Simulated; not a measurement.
# Hf2Cd2, a composed functional: a self-consistent calculation at fixed positions

Program: an electronic-structure code (development build), plane waves with its own PAW datasets. The cell is a known structure type with other elements put in, then strained and with its atoms displaced. It was generated, and needn't be a real material.

## Input

Lengths are in Å, energies in eV and positions fractional. Keys for the starting density, mixing and convergence are left out.

```yaml
crystal:
  lattice:
    - [4.040769, 0.04527, -0.042552]
    - [0.04527, 3.791792, -0.054125]
    - [-0.075634, -0.096205, 6.478296]
  atoms:
    - { symbol: Hf, position: [0.988983, 0.506606, 0.19869] }
    - { symbol: Hf, position: [0.477036, 0.019081, 0.805388] }
    - { symbol: Cd, position: [0.97793, 0.500985, 0.680326] }
    - { symbol: Cd, position: [0.505423, 0.021808, 0.30708] }
kpoints:
  mp_grid: { grid: [3, 3, 2], shift: [0, 0, 0] }
magnetization:
  spin_polarized: false
scf:
  occupations: { method: fermi_dirac, width: 0.0473 }
hamiltonian:
  pseudopotentials: { kind: paw }
  xc: { exchange: pbesol, correlation: pbesol, exx: { coeff: 0.217 } }
basis:
  ecutwfc: 420
```

## Result

The hybrid ran on the mesh above. Its free energy and density were then corrected to a 5×5×3 mesh, by adding the change that a PBEsol run showed between the two meshes.

- Free energy: -47657.0745 eV per cell, -11914.2686 eV per atom (its zero depends on the PAW datasets)
- Valence electrons: 92
- k-points at the start of the run: 10
- Spin: not polarised

Electrons near each atom are the smooth valence density's integral over a sphere (radii in Å: Hf 1.40, Cd 1.40). The spheres may overlap, only waves up to 11 Å⁻¹ are summed, and the values aren't ionic charges.

| Atom | Electrons |
|---|---|
| Hf 1 | 23.68 |
| Hf 2 | 23.66 |
| Cd 3 | 18.93 |
| Cd 4 | 18.96 |

Long-wave Fourier components of the smooth valence density, as its integral over the cell times exp(-iG·r), in electrons:

| h k l | d, Å | Re | Im |
|---|---|---|---|
| 0 0 1 | 6.475 | 1.37 | -0.76 |
| 1 0 0 | 4.039 | 0.03 | 1.22 |
| 0 1 0 | 3.790 | -0.28 | -3.56 |
| 1 0 -1 | 3.461 | -3.83 | 6.78 |
| 1 0 1 | 3.394 | 0.98 | -9.75 |
| 0 1 -1 | 3.313 | 0.63 | -8.01 |
| 0 0 2 | 3.238 | -48.0 | -0.84 |
| 0 1 1 | 3.231 | 2.33 | 8.15 |
| 1 1 0 | 2.796 | -57.8 | -0.36 |
| 1 -1 0 | 2.733 | -56.3 | -9.05 |
| 1 1 -1 | 2.601 | -4.31 | -0.74 |
| 1 0 -2 | 2.553 | -2.22 | 35.2 |
| 1 1 1 | 2.533 | 2.22 | 0.12 |
| 1 -1 1 | 2.523 | 1.76 | 0.21 |

This state isn't known to be the ground state.
